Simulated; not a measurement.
# Al2Mg8P2, PBE: a self-consistent calculation at fixed positions

Program: an electronic-structure code (development build), plane waves with its own PAW datasets. The cell is a known structure type with other elements put in, at an estimated volume. It was generated, and needn't be a real material.

## Input

Lengths are in Å, energies in eV and positions fractional. Keys for the starting density, mixing and convergence are left out.

```yaml
crystal:
  lattice:
    - [5.245323, 0.0, 0.0]
    - [0.0, 5.301423, 0.0]
    - [0.0, 0.0, 8.461706]
  atoms:
    - { symbol: Al, position: [0.5, 0.0, 0.5] }
    - { symbol: Mg, position: [0.2, 0.26, 0.125] }
    - { symbol: Mg, position: [0.8, 0.74, 0.125] }
    - { symbol: Mg, position: [0.2, 0.74, 0.875] }
    - { symbol: Mg, position: [0.8, 0.26, 0.875] }
    - { symbol: Al, position: [0.0, 0.0, 0.0] }
    - { symbol: Mg, position: [0.74, 0.8, 0.63] }
    - { symbol: Mg, position: [0.26, 0.2, 0.63] }
    - { symbol: Mg, position: [0.74, 0.2, 0.37] }
    - { symbol: Mg, position: [0.26, 0.8, 0.37] }
    - { symbol: P, position: [0.0, 0.5, 0.0] }
    - { symbol: P, position: [0.0, 0.0, 0.5] }
kpoints:
  mp_grid: { grid: [4, 4, 2], shift: [0.0, 0.5, 0.5] }
magnetization:
  spin_polarized: false
scf:
  occupations: { method: fermi_dirac, width: 0.0248 }
  lower_state_search: "off"
hamiltonian:
  pseudopotentials: { kind: paw }
  xc: pbe
basis:
  ecutwfc: 420
```

## Result

- Free energy: -17947.1422 eV per cell, -1495.5952 eV per atom (its zero depends on the PAW datasets)
- Energy extrapolated to zero smearing: -17947.1350 eV per cell
- Valence electrons: 96
- k-points at the start of the run: 6
- Spin: not polarised

Electrons near each atom are the smooth valence density's integral over a sphere (radii in Å: Al 1.40, Mg 1.40, P 1.39). The spheres may overlap, only waves up to 11 Å⁻¹ are summed, and the values aren't ionic charges.

| Atom | Electrons |
|---|---|
| Al 1 | 3.24 |
| Mg 2 | 9.69 |
| Mg 3 | 9.69 |
| Mg 4 | 9.69 |
| Mg 5 | 9.69 |
| Al 6 | 3.09 |
| Mg 7 | 9.60 |
| Mg 8 | 9.60 |
| Mg 9 | 9.60 |
| Mg 10 | 9.60 |
| P 11 | 5.70 |
| P 12 | 5.42 |

Long-wave Fourier components of the smooth valence density, as its integral over the cell times exp(-iG·r), in electrons:

| h k l | d, Å | Re | Im |
|---|---|---|---|
| 0 0 1 | 8.462 | 0.83 | 0.00 |
| 0 1 0 | 5.301 | 12.5 | 0.00 |
| 1 0 0 | 5.245 | 15.9 | 0.00 |
| 0 1 1 | 4.492 | -15.1 | 0.00 |
| 0 1 -1 | 4.492 | -15.1 | 0.00 |
| 1 0 1 | 4.458 | 11.9 | 0.00 |
| 1 0 -1 | 4.458 | 11.9 | 0.00 |
| 0 0 2 | 4.231 | 7.39 | 0.00 |
| 1 1 0 | 3.729 | -1.25 | 0.00 |
| 1 -1 0 | 3.729 | -1.25 | 0.00 |
| 1 1 1 | 3.412 | -3.11 | -0.61 |
| 1 1 -1 | 3.412 | -3.11 | 0.61 |
| 1 -1 1 | 3.412 | -3.11 | 0.61 |
| 1 -1 -1 | 3.412 | -3.11 | -0.61 |

This state isn't known to be the ground state.
